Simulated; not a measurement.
# Ru4Cu12, r2SCAN: a self-consistent calculation at fixed positions

Program: an electronic-structure code (development build), plane waves with its own PAW datasets. The cell is a known structure type with other elements put in, at an estimated volume. It was generated, and needn't be a real material.

## Input

Lengths are in Å, energies in eV and positions fractional. Keys for the starting density, mixing and convergence are left out.

```yaml
crystal:
  lattice:
    - [-3.690587, 3.690587, 3.690587]
    - [3.690587, -3.690587, 3.690587]
    - [3.690587, 3.690587, -3.690587]
  atoms:
    - { symbol: Ru, position: [0.5, 0.5, 0.5] }
    - { symbol: Ru, position: [0.0, 0.0, 0.5] }
    - { symbol: Ru, position: [0.5, 0.0, 0.0] }
    - { symbol: Ru, position: [0.0, 0.5, 0.0] }
    - { symbol: Cu, position: [0.4931, 0.1454, 0.3477] }
    - { symbol: Cu, position: [0.7977, 0.1454, 0.6523] }
    - { symbol: Cu, position: [0.5069, 0.8546, 0.6523] }
    - { symbol: Cu, position: [0.2023, 0.8546, 0.3477] }
    - { symbol: Cu, position: [0.3477, 0.4931, 0.1454] }
    - { symbol: Cu, position: [0.6523, 0.7977, 0.1454] }
    - { symbol: Cu, position: [0.6523, 0.5069, 0.8546] }
    - { symbol: Cu, position: [0.3477, 0.2023, 0.8546] }
    - { symbol: Cu, position: [0.1454, 0.3477, 0.4931] }
    - { symbol: Cu, position: [0.1454, 0.6523, 0.7977] }
    - { symbol: Cu, position: [0.8546, 0.6523, 0.5069] }
    - { symbol: Cu, position: [0.8546, 0.3477, 0.2023] }
kpoints:
  mp_grid: { grid: [4, 4, 4], shift: [0.0, 0.0, 0.0] }
magnetization:
  spin_polarized: false
scf:
  occupations: { method: fermi_dirac, width: 0.0551 }
  lower_state_search: "off"
hamiltonian:
  pseudopotentials: { kind: paw }
  xc: r2scan
basis:
  ecutwfc: 500
```

## Result

- Free energy: -103107.4470 eV per cell, -6444.2154 eV per atom (its zero depends on the PAW datasets)
- Energy extrapolated to zero smearing: -103107.3568 eV per cell
- Valence electrons: 292
- k-points at the start of the run: 8
- Spin: not polarised

Electrons near each atom are the smooth valence density's integral over a sphere (radii in Å: Ru 1.40, Cu 1.40). The spheres may overlap, only waves up to 11 Å⁻¹ are summed, and the values aren't ionic charges.

| Atom | Electrons |
|---|---|
| Ru 1 | 16.40 |
| Ru 2 | 16.40 |
| Ru 3 | 16.40 |
| Ru 4 | 16.40 |
| Cu 5 | 19.65 |
| Cu 6 | 19.65 |
| Cu 7 | 19.65 |
| Cu 8 | 19.65 |
| Cu 9 | 19.65 |
| Cu 10 | 19.65 |
| Cu 11 | 19.65 |
| Cu 12 | 19.65 |
| Cu 13 | 19.65 |
| Cu 14 | 19.65 |
| Cu 15 | 19.65 |
| Cu 16 | 19.65 |

Long-wave Fourier components of the smooth valence density, as its integral over the cell times exp(-iG·r), in electrons:

| h k l | d, Å | Re | Im |
|---|---|---|---|
| 1 0 0 | 5.219 | -21.7 | 0.00 |
| 0 0 1 | 5.219 | -21.7 | 0.00 |
| 0 1 0 | 5.219 | -21.7 | 0.00 |
| 0 1 -1 | 5.219 | -21.7 | 0.00 |
| 1 0 -1 | 5.219 | -21.7 | 0.00 |
| 1 -1 0 | 5.219 | -21.7 | 0.00 |
| 1 1 -1 | 3.691 | -19.5 | 0.00 |
| 1 -1 1 | 3.691 | -19.5 | 0.00 |
| 1 -1 -1 | 3.691 | -19.5 | 0.00 |
| 0 1 1 | 3.013 | -23.9 | 0.00 |
| 0 1 -2 | 3.013 | -23.9 | 0.00 |
| 0 2 -1 | 3.013 | -23.9 | 0.00 |
| 1 0 1 | 3.013 | -23.9 | 0.00 |
| 1 1 0 | 3.013 | -23.9 | 0.00 |

This state isn't known to be the ground state.
